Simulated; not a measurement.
# K2Te3, PBE: a self-consistent calculation at fixed positions

Program: an electronic-structure code (development build), plane waves with its own PAW datasets. The cell is a known structure type with other elements put in, then strained and with its atoms displaced. It was generated, and needn't be a real material.

## Input

Lengths are in Å, energies in eV and positions fractional. Keys for the starting density, mixing and convergence are left out.

```yaml
crystal:
  lattice:
    - [2.270728, 3.859745, 0.053678]
    - [-2.234632, 3.838905, 0.01305]
    - [0.084703, -2.474487, 10.513184]
  atoms:
    - { symbol: K, position: [0.380298, 0.40169, 0.189237] }
    - { symbol: K, position: [0.592382, 0.619023, 0.804393] }
    - { symbol: Te, position: [0.797913, 0.789699, 0.354624] }
    - { symbol: Te, position: [0.222158, 0.208875, 0.638383] }
    - { symbol: Te, position: [0.982011, 0.013911, 0.008233] }
kpoints:
  mp_grid: { grid: [5, 5, 2], shift: [0.5, 0.5, 0.0] }
magnetization:
  spin_polarized: false
scf:
  occupations: { method: fermi_dirac, width: 0.0157 }
  lower_state_search: "off"
hamiltonian:
  pseudopotentials: { kind: paw }
  xc: pbe
basis:
  ecutwfc: 420
```

## Result

- Free energy: -24014.4583 eV per cell, -4802.8917 eV per atom (its zero depends on the PAW datasets)
- Energy extrapolated to zero smearing: -24014.4530 eV per cell
- Valence electrons: 66
- k-points at the start of the run: 26
- Spin: not polarised

Electrons near each atom are the smooth valence density's integral over a sphere (radii in Å: K 1.40, Te 1.40). The spheres may overlap, only waves up to 11 Å⁻¹ are summed, and the values aren't ionic charges.

| Atom | Electrons |
|---|---|
| K 1 | 7.96 |
| K 2 | 7.93 |
| Te 3 | 13.92 |
| Te 4 | 13.94 |
| Te 5 | 14.06 |

Long-wave Fourier components of the smooth valence density, as its integral over the cell times exp(-iG·r), in electrons:

| h k l | d, Å | Re | Im |
|---|---|---|---|
| 0 0 1 | 10.533 | 2.07 | -1.09 |
| 0 0 2 | 5.266 | -3.01 | -2.06 |
| 1 0 0 | 3.885 | 7.05 | 0.11 |
| 0 1 0 | 3.841 | 7.50 | -0.36 |
| 1 1 -1 | 3.813 | 5.29 | 0.55 |
| 1 0 -1 | 3.768 | -5.36 | 3.79 |
| 0 1 -1 | 3.767 | -5.23 | -0.37 |
| 1 1 0 | 3.754 | -5.67 | 1.48 |
| 1 0 1 | 3.534 | 13.8 | -0.91 |
| 0 0 3 | 3.511 | 19.3 | -1.00 |
| 0 1 1 | 3.468 | 13.1 | -0.68 |
| 1 1 -2 | 3.437 | 14.7 | 0.14 |
| 1 1 1 | 3.313 | 39.6 | -0.52 |
| 0 1 -2 | 3.312 | 39.1 | -1.68 |

This state isn't known to be the ground state.
